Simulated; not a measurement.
# MnAs2Mg2, ωPBEh: a self-consistent calculation at fixed positions

Program: an electronic-structure code (development build), plane waves with its own PAW datasets. The cell is a crystal's, with a point defect. It was generated, and needn't be a real material.

## Input

Lengths are in Å, energies in eV and positions fractional. Keys for the starting density, mixing and convergence are left out.

```yaml
crystal:
  lattice:
    - [4.214099, -0.055737, 0.039657]
    - [-0.055737, 4.249496, -0.025682]
    - [0.057481, -0.037225, 6.088984]
  atoms:
    - { symbol: Mn, position: [0.520258, 0.514356, 0.006667], spin: 4.5 }
    - { symbol: As, position: [0.995537, 0.500572, 0.749509] }
    - { symbol: As, position: [0.513094, 0.020067, 0.229293] }
    - { symbol: Mg, position: [0.031992, 0.004613, 0.507666] }
    - { symbol: Mg, position: [0.532945, 0.501166, 0.50563] }
kpoints:
  mp_grid: { grid: [3, 3, 2], shift: [0, 0, 0] }
magnetization:
  spin_polarized: true
scf:
  occupations: { method: fermi_dirac, width: 0.0175 }
hamiltonian:
  pseudopotentials: { kind: paw }
  xc: wpbeh
basis:
  ecutwfc: 420
```

## Result

The hybrid ran on the mesh above. Its free energy and density were then corrected to a 4×4×3 mesh, by adding the change that a PBE run showed between the two meshes.

- Free energy: -17464.4562 eV per cell, -3492.8912 eV per atom (its zero depends on the PAW datasets)
- Valence electrons: 65
- k-points at the start of the run: 10
- Spin: collinear
- Total spin moment of the cell: about 5.2 μB

Electrons near each atom are the smooth valence density's integral over a sphere (radii in Å: Mn 1.40, As 1.40, Mg 1.40). The spheres may overlap, only waves up to 11 Å⁻¹ are summed, and the values aren't ionic charges. The spin moments are the program's own, from other spheres that don't overlap.

| Atom | Electrons | Spin moment, μB |
|---|---|---|
| Mn 1 | 13.98 | 4.33 |
| As 2 | 14.36 | 0.02 |
| As 3 | 14.31 | 0.02 |
| Mg 4 | 9.12 | 0.03 |
| Mg 5 | 9.11 | 0.01 |

Long-wave Fourier components of the smooth valence density, as its integral over the cell times exp(-iG·r), in electrons:

| h k l | d, Å | Re | Im |
|---|---|---|---|
| 0 0 1 | 6.088 | -2.65 | 0.27 |
| 0 1 0 | 4.248 | -12.0 | -0.60 |
| 1 0 0 | 4.213 | -11.8 | 2.93 |
| 0 1 -1 | 3.503 | -8.22 | 22.6 |
| 1 0 1 | 3.495 | -11.9 | 24.2 |
| 0 1 1 | 3.465 | -10.9 | -20.5 |
| 1 0 -1 | 3.434 | -13.1 | -21.0 |
| 0 0 2 | 3.044 | 4.45 | -4.78 |
| 1 -1 0 | 3.031 | 3.95 | -3.82 |
| 1 1 0 | 2.953 | 3.90 | -3.50 |
| 1 -1 1 | 2.737 | -4.78 | 2.15 |
| 1 -1 -1 | 2.690 | -4.73 | 2.03 |
| 1 1 1 | 2.662 | -2.66 | 1.01 |
| 1 1 -1 | 2.652 | -7.00 | 1.26 |

This state isn't known to be the ground state.
